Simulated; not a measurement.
# YAu2B2, a composed functional: a self-consistent calculation at fixed positions

Program: an electronic-structure code (development build), plane waves with its own PAW datasets. The cell is a known structure type with other elements put in, at an estimated volume. It was generated, and needn't be a real material.

## Input

Lengths are in Å, energies in eV and positions fractional. Keys for the starting density, mixing and convergence are left out.

```yaml
crystal:
  lattice:
    - [0.0, 3.92515, 0.0]
    - [3.92515, 0.0, 0.0]
    - [1.962575, 1.962575, -4.682585]
  atoms:
    - { symbol: "Y", position: [0.0, 0.0, 0.0] }
    - { symbol: Au, position: [0.75, 0.25, 0.5] }
    - { symbol: Au, position: [0.25, 0.75, 0.5] }
    - { symbol: B, position: [0.375, 0.375, 0.25] }
    - { symbol: B, position: [0.625, 0.625, 0.75] }
kpoints:
  mp_grid: { grid: [5, 5, 4], shift: [0.5, 0.5, 0.0] }
magnetization:
  spin_polarized: false
scf:
  occupations: { method: fermi_dirac, width: 0.0124 }
  lower_state_search: "off"
hamiltonian:
  pseudopotentials: { kind: paw }
  xc: { exchange: r2scan, correlation: pbe }
basis:
  ecutwfc: 500
```

## Result

- Free energy: -30495.4722 eV per cell, -6099.0944 eV per atom (its zero depends on the PAW datasets)
- Energy extrapolated to zero smearing: -30495.4712 eV per cell
- Valence electrons: 55
- k-points at the start of the run: 33
- Spin: not polarised

Electrons near each atom are the smooth valence density's integral over a sphere (radii in Å: Y 1.40, Au 1.40, B 1.15). The spheres may overlap, only waves up to 11 Å⁻¹ are summed, and the values aren't ionic charges.

| Atom | Electrons |
|---|---|
| Y 1 | 8.87 |
| Au 2 | 18.31 |
| Au 3 | 18.31 |
| B 4 | 2.71 |
| B 5 | 2.71 |

Long-wave Fourier components of the smooth valence density, as its integral over the cell times exp(-iG·r), in electrons:

| h k l | d, Å | Re | Im |
|---|---|---|---|
| 0 0 1 | 4.683 | -23.0 | 0.00 |
| 0 1 0 | 3.620 | 3.85 | 0.00 |
| 0 1 1 | 3.620 | 3.85 | 0.00 |
| 1 0 0 | 3.620 | 3.85 | 0.00 |
| 1 0 1 | 3.620 | 3.85 | 0.00 |
| 1 1 1 | 2.776 | -14.7 | 0.00 |
| 1 -1 0 | 2.776 | -14.7 | 0.00 |
| 0 1 2 | 2.443 | 5.17 | 0.00 |
| 0 1 -1 | 2.443 | 5.16 | 0.00 |
| 1 0 2 | 2.443 | 5.17 | 0.00 |
| 1 0 -1 | 2.443 | 5.16 | 0.00 |
| 1 1 0 | 2.388 | 22.2 | 0.00 |
| 1 1 2 | 2.388 | 22.2 | 0.00 |
| 1 -1 1 | 2.388 | 22.2 | 0.00 |

This state isn't known to be the ground state.
